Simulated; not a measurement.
# Er2Mn2, r2SCAN: a self-consistent calculation at fixed positions

Program: an electronic-structure code (development build), plane waves with its own PAW datasets. The cell is a known structure type with other elements put in, at an estimated volume. It was generated, and needn't be a real material.

## Input

Lengths are in Å, energies in eV and positions fractional. Keys for the starting density, mixing and convergence are left out.

```yaml
crystal:
  lattice:
    - [2.03134638, 3.51839091, 0.0]
    - [-2.03134638, 3.51839091, 0.0]
    - [0.0, 0.0, 5.70547776]
  atoms:
    - { symbol: Er, position: [0.3333, 0.3334, 0.25] }
    - { symbol: Er, position: [0.6666, 0.6667, 0.75] }
    - { symbol: Mn, position: [0.0, 0.0, 0.0] }
    - { symbol: Mn, position: [0.0, 0.0, 0.5] }
kpoints:
  mp_grid: { grid: [5, 5, 3], shift: [0.0, 0.0, 0.0] }
magnetization:
  spin_polarized: false
scf:
  occupations: { method: fermi_dirac }
  lower_state_search: standard
hamiltonian:
  pseudopotentials: { kind: paw }
  xc: r2scan
basis:
  ecutwfc: 500
```

## Result

- Free energy: -31996.4144 eV per cell, -7999.1036 eV per atom (its zero depends on the PAW datasets)
- Energy extrapolated to zero smearing: -31996.0460 eV per cell
- Valence electrons: 74
- k-points at the start of the run: 38 (the crystal's symmetry wasn't imposed)
- Spin: not polarised

Electrons near each atom are the smooth valence density's integral over a sphere (radii in Å: Er 1.40, Mn 1.40). The spheres may overlap, only waves up to 11 Å⁻¹ are summed, and the values aren't ionic charges.

| Atom | Electrons |
|---|---|
| Er 1 | 20.18 |
| Er 2 | 20.18 |
| Mn 3 | 14.54 |
| Mn 4 | 14.54 |

Long-wave Fourier components of the smooth valence density, as its integral over the cell times exp(-iG·r), in electrons:

| h k l | d, Å | Re | Im |
|---|---|---|---|
| 0 1 0 | 3.518 | 6.87 | 0.01 |
| 1 0 0 | 3.518 | 6.87 | -0.01 |
| 1 1 0 | 3.518 | 6.88 | 0.00 |
| 0 1 1 | 2.995 | -25.1 | 0.01 |
| 0 1 -1 | 2.995 | 25.1 | -0.01 |
| 1 0 1 | 2.995 | -25.1 | -0.01 |
| 1 0 -1 | 2.995 | 25.1 | 0.01 |
| 1 1 1 | 2.995 | 25.1 | 0.00 |
| 1 1 -1 | 2.995 | -25.1 | 0.00 |
| 0 0 2 | 2.853 | -8.03 | 0.00 |
| 0 1 2 | 2.216 | 27.9 | 0.00 |
| 0 1 -2 | 2.216 | 27.9 | 0.00 |
| 1 0 2 | 2.216 | 27.9 | 0.00 |
| 1 0 -2 | 2.216 | 27.9 | 0.00 |

This state isn't known to be the ground state.
